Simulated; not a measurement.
# Cs2NaCrF6, r2SCAN: a self-consistent calculation at fixed positions

Program: an electronic-structure code (development build), plane waves with its own PAW datasets. The cell is a slab in vacuum. It was generated, and needn't be a real material.

## Input

Lengths are in Å, energies in eV and positions fractional. Keys for the starting density, mixing and convergence are left out.

```yaml
crystal:
  lattice:
    - [6.020453, 0.0, 0.0]
    - [3.108005, 5.203267, 0.0]
    - [0.0, 0.0, 20.60598527]
  atoms:
    - { symbol: Cs, position: [0.535194, 0.520766, 0.58749849] }
    - { symbol: Cs, position: [0.847167, 0.862637, 0.46205017] }
    - { symbol: Na, position: [0.510436, 0.523316, 0.41250151] }
    - { symbol: Cr, position: [0.162875, 0.184024, 0.52398584] }
    - { symbol: F, position: [0.027569, 0.528495, 0.57939808] }
    - { symbol: F, position: [0.509972, 0.029579, 0.5861984] }
    - { symbol: F, position: [0.36606, 0.899099, 0.47228679] }
    - { symbol: F, position: [0.896679, 0.344474, 0.47102654] }
    - { symbol: F, position: [0.359321, 0.322353, 0.46755108] }
    - { symbol: F, position: [0.080734, 0.038281, 0.58357863] }
kpoints:
  mp_grid: { grid: [4, 4, 1], shift: [0.5, 0.5, 0.0] }
magnetization:
  spin_polarized: false
scf:
  occupations: { method: gaussian, width: 0.0292 }
  lower_state_search: "off"
hamiltonian:
  pseudopotentials: { kind: paw }
  xc: r2scan
efield:
  axis: 3
  dipole_correction: true
basis:
  ecutwfc: 500
```

## Result

- Free energy: -21108.6411 eV per cell, -2110.8641 eV per atom (its zero depends on the PAW datasets)
- Energy extrapolated to zero smearing: -21108.6303 eV per cell
- Valence electrons: 83
- k-points at the start of the run: 8
- Spin: not polarised

Electrons near each atom are the smooth valence density's integral over a sphere (radii in Å: Cs 1.40, Na 1.40, Cr 1.40, F 0.96). The spheres may overlap, only waves up to 11 Å⁻¹ are summed, and the values aren't ionic charges.

| Atom | Electrons |
|---|---|
| Cs 1 | 6.70 |
| Cs 2 | 6.70 |
| Na 3 | 8.27 |
| Cr 4 | 14.54 |
| F 5 | 6.67 |
| F 6 | 6.67 |
| F 7 | 6.77 |
| F 8 | 6.80 |
| F 9 | 6.73 |
| F 10 | 6.75 |

Long-wave Fourier components of the smooth valence density, as its integral over the cell times exp(-iG·r), in electrons:

| h k l | d, Å | Re | Im |
|---|---|---|---|
| 0 0 1 | 20.606 | -75.9 | 6.66 |
| 0 0 2 | 10.303 | 57.2 | -10.4 |
| 0 0 3 | 6.869 | -32.9 | 9.41 |
| 1 1 0 | 5.253 | -6.03 | -15.1 |
| 0 1 0 | 5.203 | 0.13 | -13.4 |
| 1 0 0 | 5.169 | -1.78 | -13.3 |
| 0 0 4 | 5.152 | 9.70 | -3.92 |
| 1 1 1 | 5.091 | 8.83 | 9.34 |
| 1 1 -1 | 5.091 | 4.55 | 19.4 |
| 0 1 1 | 5.045 | 1.17 | 17.7 |
| 0 1 -1 | 5.045 | -3.10 | 8.73 |
| 1 0 1 | 5.013 | 3.44 | 17.3 |
| 1 0 -1 | 5.013 | -2.37 | 8.55 |
| 1 1 2 | 4.680 | -12.0 | -3.74 |

This state isn't known to be the ground state.
